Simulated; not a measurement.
# O2Cs2Cu2, PBE0: a self-consistent calculation at fixed positions

Program: an electronic-structure code (development build), plane waves with its own PAW datasets. The cell is strained, with displaced atoms. It was generated, and needn't be a real material.

## Input

Lengths are in Å, energies in eV and positions fractional. Keys for the starting density, mixing and convergence are left out.

```yaml
crystal:
  lattice:
    - [-5.220619, 0.033156, -0.012238]
    - [0.014195, -0.010289, 5.985729]
    - [-0.026274, 5.246022, 2.983936]
  atoms:
    - { symbol: O, position: [0.766527, 0.128297, 0.735777] }
    - { symbol: O, position: [0.25504, 0.857695, 0.245173] }
    - { symbol: Cs, position: [0.764462, 0.660194, 0.647467] }
    - { symbol: Cs, position: [0.252619, 0.32362, 0.357337] }
    - { symbol: Cu, position: [0.015925, 0.983346, 0.014262], spin: 1.0 }
    - { symbol: Cu, position: [0.49856, 0.003492, 0.004729], spin: 1.0 }
kpoints:
  mp_grid: { grid: [2, 2, 2], shift: [0, 0, 0] }
magnetization:
  spin_polarized: true
scf:
  occupations: { method: gaussian, width: 0.0778 }
hamiltonian:
  pseudopotentials: { kind: paw }
  xc: pbe0
basis:
  ecutwfc: 420
```

## Result

The hybrid ran on the mesh above. Its free energy and density were then corrected to a 4×4×4 mesh, by adding the change that a PBE run showed between the two meshes.

- Free energy: -25733.0605 eV per cell, -4288.8434 eV per atom (its zero depends on the PAW datasets)
- Valence electrons: 68
- k-points at the start of the run: 8
- Spin: collinear, with every site's spin moment under 0.01 μB

Electrons near each atom are the smooth valence density's integral over a sphere (radii in Å: O 0.95, Cs 1.40, Cu 1.40). The spheres may overlap, only waves up to 11 Å⁻¹ are summed, and the values aren't ionic charges.

| Atom | Electrons |
|---|---|
| O 1 | 5.58 |
| O 2 | 5.73 |
| Cs 3 | 6.70 |
| Cs 4 | 6.71 |
| Cu 5 | 19.11 |
| Cu 6 | 19.00 |

Long-wave Fourier components of the smooth valence density, as the integral over the cell of the density times exp(-iG·r), in electrons:

| h k l | d, Å | Re | Im |
|---|---|---|---|
| 0 0 1 | 5.251 | 26.5 | -1.93 |
| 1 0 0 | 5.220 | 0.78 | -1.88 |
| 0 1 0 | 5.208 | 36.0 | 1.41 |
| 0 1 1 | 5.193 | 38.1 | 0.09 |
| 1 0 1 | 3.726 | -17.6 | -2.10 |
| 1 -1 0 | 3.706 | -0.49 | -3.62 |
| 1 1 1 | 3.686 | 0.94 | -1.03 |
| 1 0 -1 | 3.679 | 16.7 | -2.34 |
| 1 -1 -1 | 3.677 | -0.82 | -3.29 |
| 1 1 0 | 3.668 | 0.41 | 0.13 |
| 0 1 -1 | 3.026 | 27.9 | 3.44 |
| 0 1 2 | 3.017 | 28.6 | -3.20 |
| 0 2 1 | 2.993 | 43.6 | 2.49 |
| 1 -1 1 | 2.633 | -6.28 | -3.67 |

This state isn't known to be the ground state.
